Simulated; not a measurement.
# BaKCu3Br2O4, PBE: a self-consistent calculation at fixed positions

Program: an electronic-structure code (development build), plane waves with its own PAW datasets. The cell is a crystal's, with a point defect. It was generated, and needn't be a real material.

## Input

Lengths are in Å, energies in eV and positions fractional. Keys for the starting density, mixing and convergence are left out.

```yaml
crystal:
  lattice:
    - [0.093745, 5.409641, -0.009523]
    - [5.599989, 0.093745, -0.004694]
    - [2.853035, 2.764206, -7.189263]
  atoms:
    - { symbol: Ba, position: [0.377921, 0.381403, 0.268324] }
    - { symbol: K, position: [0.632405, 0.64233, 0.725837] }
    - { symbol: Cu, position: [0.501451, 0.998694, 0.003536] }
    - { symbol: Cu, position: [0.999661, 0.50486, 0.989083] }
    - { symbol: Cu, position: [0.987466, 0.001444, 0.003665] }
    - { symbol: Br, position: [0.742381, 0.249694, 0.501013] }
    - { symbol: Br, position: [0.254208, 0.744632, 0.502976] }
    - { symbol: O, position: [0.252982, 0.255756, 0.003592] }
    - { symbol: O, position: [0.23544, 0.74253, 0.014946] }
    - { symbol: O, position: [0.761037, 0.7501, 0.999973] }
    - { symbol: O, position: [0.749192, 0.254171, 0.99529] }
kpoints:
  mp_grid: { grid: [4, 4, 3], shift: [0.0, 0.0, 0.5] }
magnetization:
  spin_polarized: false
scf:
  occupations: { method: fermi_dirac }
  lower_state_search: "off"
hamiltonian:
  pseudopotentials: { kind: paw }
  xc: pbe
basis:
  ecutwfc: 420
```

## Result

- Free energy: -35201.4214 eV per cell, -3200.1292 eV per atom (its zero depends on the PAW datasets)
- Energy extrapolated to zero smearing: -35201.3389 eV per cell
- Valence electrons: 114
- k-points at the start of the run: 26
- Spin: not polarised

Electrons near each atom are the smooth valence density's integral over a sphere (radii in Å: Ba 1.40, K 1.40, Cu 1.40, Br 1.40, O 0.95). The spheres may overlap, only waves up to 11 Å⁻¹ are summed, and the values aren't ionic charges.

| Atom | Electrons |
|---|---|
| Ba 1 | 7.40 |
| K 2 | 7.88 |
| Cu 3 | 18.95 |
| Cu 4 | 19.13 |
| Cu 5 | 19.11 |
| Br 6 | 6.12 |
| Br 7 | 6.10 |
| O 8 | 5.60 |
| O 9 | 5.60 |
| O 10 | 5.66 |
| O 11 | 5.64 |

Long-wave Fourier components of the smooth valence density, as its integral over the cell times exp(-iG·r), in electrons:

| h k l | d, Å | Re | Im |
|---|---|---|---|
| 0 0 1 | 7.182 | 62.2 | -0.04 |
| 0 1 1 | 5.218 | 8.34 | -1.33 |
| 0 1 0 | 5.213 | 6.90 | 1.56 |
| 1 0 1 | 5.066 | 8.86 | 2.30 |
| 1 0 0 | 5.055 | 7.79 | 2.23 |
| 1 1 1 | 3.957 | -13.3 | 0.43 |
| 1 -1 0 | 3.825 | -13.1 | 1.04 |
| 0 1 2 | 3.641 | 24.9 | -4.07 |
| 0 1 -1 | 3.636 | 23.3 | 2.09 |
| 0 0 2 | 3.591 | 63.3 | -1.02 |
| 1 0 2 | 3.591 | 23.1 | 2.90 |
| 1 0 -1 | 3.579 | 25.3 | 0.75 |
| 1 1 2 | 3.471 | -9.89 | 1.66 |
| 1 1 0 | 3.460 | -8.62 | 1.60 |

This state isn't known to be the ground state.
